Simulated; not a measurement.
# Y2Al2B2, a composed functional: a self-consistent calculation at fixed positions

Program: an electronic-structure code (development build), plane waves with its own PAW datasets. The cell is a known structure type with other elements put in, then strained and with its atoms displaced. It was generated, and needn't be a real material.

## Input

Lengths are in Å, energies in eV and positions fractional. Keys for the starting density, mixing and convergence are left out.

```yaml
crystal:
  lattice:
    - [3.498471, 0.008661, 0.093417]
    - [1.730381, -7.33956, 0.018092]
    - [-0.090217, -0.012695, -3.379954]
  atoms:
    - { symbol: "Y", position: [0.093184, 0.824676, 0.753494] }
    - { symbol: "Y", position: [0.889194, 0.180161, 0.244971] }
    - { symbol: Al, position: [0.309027, 0.388045, 0.73674] }
    - { symbol: Al, position: [0.699113, 0.609858, 0.235527] }
    - { symbol: B, position: [0.457705, 0.068998, 0.747822] }
    - { symbol: B, position: [0.543163, 0.935859, 0.274326] }
kpoints:
  mp_grid: { grid: [3, 2, 3], shift: [0, 0, 0] }
magnetization:
  spin_polarized: false
scf:
  occupations: { method: gaussian, width: 0.0116 }
hamiltonian:
  pseudopotentials: { kind: paw }
  xc:
    exchange: pbe
    correlation: pbe
    exx: { coeff: 0.217, omega: 0.29 }
basis:
  ecutwfc: 420
```

## Result

The hybrid ran on the mesh above. Its free energy and density were then corrected to a 5×3×5 mesh, by adding the change that a PBE run showed between the two meshes.

- Free energy: -9089.0434 eV per cell, -1514.8406 eV per atom (its zero depends on the PAW datasets)
- Valence electrons: 34
- k-points at the start of the run: 10
- Spin: not polarised

Electrons near each atom are the smooth valence density's integral over a sphere (radii in Å: Y 1.40, Al 1.40, B 1.15). The spheres may overlap, only waves up to 11 Å⁻¹ are summed, and the values aren't ionic charges.

| Atom | Electrons |
|---|---|
| Y 1 | 9.35 |
| Y 2 | 9.37 |
| Al 3 | 2.20 |
| Al 4 | 2.17 |
| B 5 | 3.01 |
| B 6 | 3.00 |

Long-wave Fourier components of the smooth valence density, as its integral over the cell times exp(-iG·r), in electrons:

| h k l | d, Å | Re | Im |
|---|---|---|---|
| 0 1 0 | 7.344 | 9.74 | -0.23 |
| 0 2 0 | 3.672 | -5.13 | 0.17 |
| 1 0 0 | 3.403 | 6.05 | 0.58 |
| 1 1 0 | 3.396 | 7.00 | 0.52 |
| 0 0 1 | 3.376 | 0.02 | 0.02 |
| 0 1 1 | 3.076 | -7.93 | 0.08 |
| 0 1 -1 | 3.059 | 7.67 | -0.22 |
| 1 -1 0 | 2.851 | -3.15 | -0.17 |
| 1 2 0 | 2.838 | -1.68 | 0.06 |
| 0 2 1 | 2.495 | -5.42 | -0.01 |
| 0 2 -1 | 2.476 | 4.87 | -0.31 |
| 1 0 -1 | 2.464 | -5.21 | -0.23 |
| 1 1 -1 | 2.457 | 4.55 | 0.14 |
| 0 3 0 | 2.448 | -7.36 | 0.34 |

This state isn't known to be the ground state.
